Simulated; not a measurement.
# HfF6Ba2, r2SCAN: a self-consistent calculation at fixed positions

Program: an electronic-structure code (development build), plane waves with its own PAW datasets. The cell is a known structure type with other elements put in, at an estimated volume. It was generated, and needn't be a real material.

## Input

Lengths are in Å, energies in eV and positions fractional. Keys for the starting density, mixing and convergence are left out.

```yaml
crystal:
  lattice:
    - [3.109243, 5.385364, 0.0]
    - [-3.109243, 5.385364, 0.0]
    - [0.0, 0.0, 4.860315]
  atoms:
    - { symbol: Hf, position: [0.0, 0.0, 0.0] }
    - { symbol: F, position: [0.16, 0.68, 0.198] }
    - { symbol: F, position: [0.16, 0.16, 0.198] }
    - { symbol: F, position: [0.68, 0.16, 0.198] }
    - { symbol: F, position: [0.84, 0.32, 0.802] }
    - { symbol: F, position: [0.32, 0.84, 0.802] }
    - { symbol: F, position: [0.84, 0.84, 0.802] }
    - { symbol: Ba, position: [0.3333, 0.3334, 0.692] }
    - { symbol: Ba, position: [0.6667, 0.6666, 0.308] }
kpoints:
  mp_grid: { grid: [4, 4, 4], shift: [0.0, 0.0, 0.0] }
magnetization:
  spin_polarized: false
scf:
  occupations: { method: fermi_dirac }
  lower_state_search: "off"
hamiltonian:
  pseudopotentials: { kind: paw }
  xc: r2scan
basis:
  ecutwfc: 500
```

## Result

- Free energy: -32533.4563 eV per cell, -3614.8285 eV per atom (its zero depends on the PAW datasets)
- Energy extrapolated to zero smearing: -32533.3488 eV per cell
- Valence electrons: 88
- k-points at the start of the run: 24
- Spin: not polarised

Electrons near each atom are the smooth valence density's integral over a sphere (radii in Å: Hf 1.40, F 0.96, Ba 1.40). The spheres may overlap, only waves up to 11 Å⁻¹ are summed, and the values aren't ionic charges.

| Atom | Electrons |
|---|---|
| Hf 1 | 24.85 |
| F 2 | 6.78 |
| F 3 | 6.78 |
| F 4 | 6.78 |
| F 5 | 6.78 |
| F 6 | 6.78 |
| F 7 | 6.78 |
| Ba 8 | 7.35 |
| Ba 9 | 7.35 |

Long-wave Fourier components of the smooth valence density, as its integral over the cell times exp(-iG·r), in electrons:

| h k l | d, Å | Re | Im |
|---|---|---|---|
| 0 1 0 | 5.385 | 24.0 | 0.00 |
| 1 1 0 | 5.385 | 24.1 | 0.00 |
| 1 0 0 | 5.385 | 24.1 | 0.00 |
| 0 0 1 | 4.860 | 29.5 | 0.00 |
| 0 1 1 | 3.608 | 21.8 | 0.00 |
| 0 1 -1 | 3.608 | 24.8 | 0.00 |
| 1 0 1 | 3.608 | 21.8 | 0.00 |
| 1 0 -1 | 3.608 | 24.7 | 0.00 |
| 1 1 1 | 3.608 | 24.7 | 0.00 |
| 1 1 -1 | 3.608 | 21.8 | 0.00 |
| 1 2 0 | 3.109 | 14.0 | 0.00 |
| 1 -1 0 | 3.109 | 14.0 | 0.00 |
| 2 1 0 | 3.109 | 14.0 | 0.00 |
| 0 2 0 | 2.693 | -1.93 | 0.00 |

This state isn't known to be the ground state.
